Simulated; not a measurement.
# Pd3Cd3Yb3, PBE +U: a self-consistent calculation at fixed positions

Program: an electronic-structure code (development build), plane waves with its own PAW datasets. The cell is a known structure type with other elements put in, at an estimated volume. It was generated, and needn't be a real material.

## Input

Lengths are in Å, energies in eV and positions fractional. Keys for the starting density, mixing and convergence are left out.

```yaml
crystal:
  lattice:
    - [7.43651802, 0.0, 0.0]
    - [-3.71825951, 6.44021703, 0.0]
    - [0.0, 0.0, 3.91043197]
  atoms:
    - { symbol: Pd, position: [0.3333, 0.6667, 0.0] }
    - { symbol: Pd, position: [0.6667, 0.3333, 0.0] }
    - { symbol: Cd, position: [0.25, 0.0, 0.0] }
    - { symbol: Cd, position: [0.75, 0.75, 0.0] }
    - { symbol: Cd, position: [0.0, 0.25, 0.0] }
    - { symbol: Pd, position: [0.0, 0.0, 0.5] }
    - { symbol: Yb, position: [0.59, 0.0, 0.5] }
    - { symbol: Yb, position: [0.41, 0.41, 0.5] }
    - { symbol: Yb, position: [0.0, 0.59, 0.5] }
kpoints:
  mp_grid: { grid: [3, 3, 5], shift: [0.0, 0.0, 0.0] }
magnetization:
  spin_polarized: true
scf:
  occupations: { method: fermi_dirac, width: 0.0707 }
hamiltonian:
  pseudopotentials: { kind: paw }
  xc: pbe
  hubbard:
    projectors: all-electron-ortho-atomic
    sites:
      - { species: Pd, l: d, u_eff: 2.77 }
      - { species: Yb, l: f, u_eff: 6.9 }
basis:
  ecutwfc: 420
```

## Result

- Free energy: -87069.1177 eV per cell, -9674.3464 eV per atom (its zero depends on the PAW datasets)
- Energy extrapolated to zero smearing: -87069.1008 eV per cell
- Valence electrons: 186
- k-points at the start of the run: 12
- Spin: collinear, with every site's spin moment under 0.01 μB

Electrons near each atom are the smooth valence density's integral over a sphere (radii in Å: Pd 1.40, Cd 1.40, Yb 1.40). The spheres may overlap, only waves up to 11 Å⁻¹ are summed, and the values aren't ionic charges.

| Atom | Electrons |
|---|---|
| Pd 1 | 17.42 |
| Pd 2 | 17.42 |
| Cd 3 | 18.90 |
| Cd 4 | 18.90 |
| Cd 5 | 18.90 |
| Pd 6 | 17.51 |
| Yb 7 | 22.17 |
| Yb 8 | 22.17 |
| Yb 9 | 22.17 |

Long-wave Fourier components of the smooth valence density, as the integral over the cell of the density times exp(-iG·r), in electrons:

| h k l | d, Å | Re | Im |
|---|---|---|---|
| 1 0 0 | 6.440 | 3.15 | 0.00 |
| 0 1 0 | 6.440 | 3.15 | 0.00 |
| 1 -1 0 | 6.440 | 3.13 | 0.00 |
| 0 0 1 | 3.910 | 4.20 | 0.00 |
| 1 1 0 | 3.718 | 2.07 | 5.94 |
| 1 -2 0 | 3.718 | 2.07 | 5.94 |
| 2 -1 0 | 3.718 | 2.07 | -5.94 |
| 0 1 1 | 3.342 | 1.07 | 0.00 |
| 0 1 -1 | 3.342 | 1.07 | 0.00 |
| 1 0 1 | 3.342 | 1.07 | 0.00 |
| 1 0 -1 | 3.342 | 1.07 | 0.00 |
| 1 -1 1 | 3.342 | 1.06 | 0.00 |
| 1 -1 -1 | 3.342 | 1.06 | 0.00 |
| 2 0 0 | 3.220 | 17.8 | 0.00 |

This state isn't known to be the ground state.
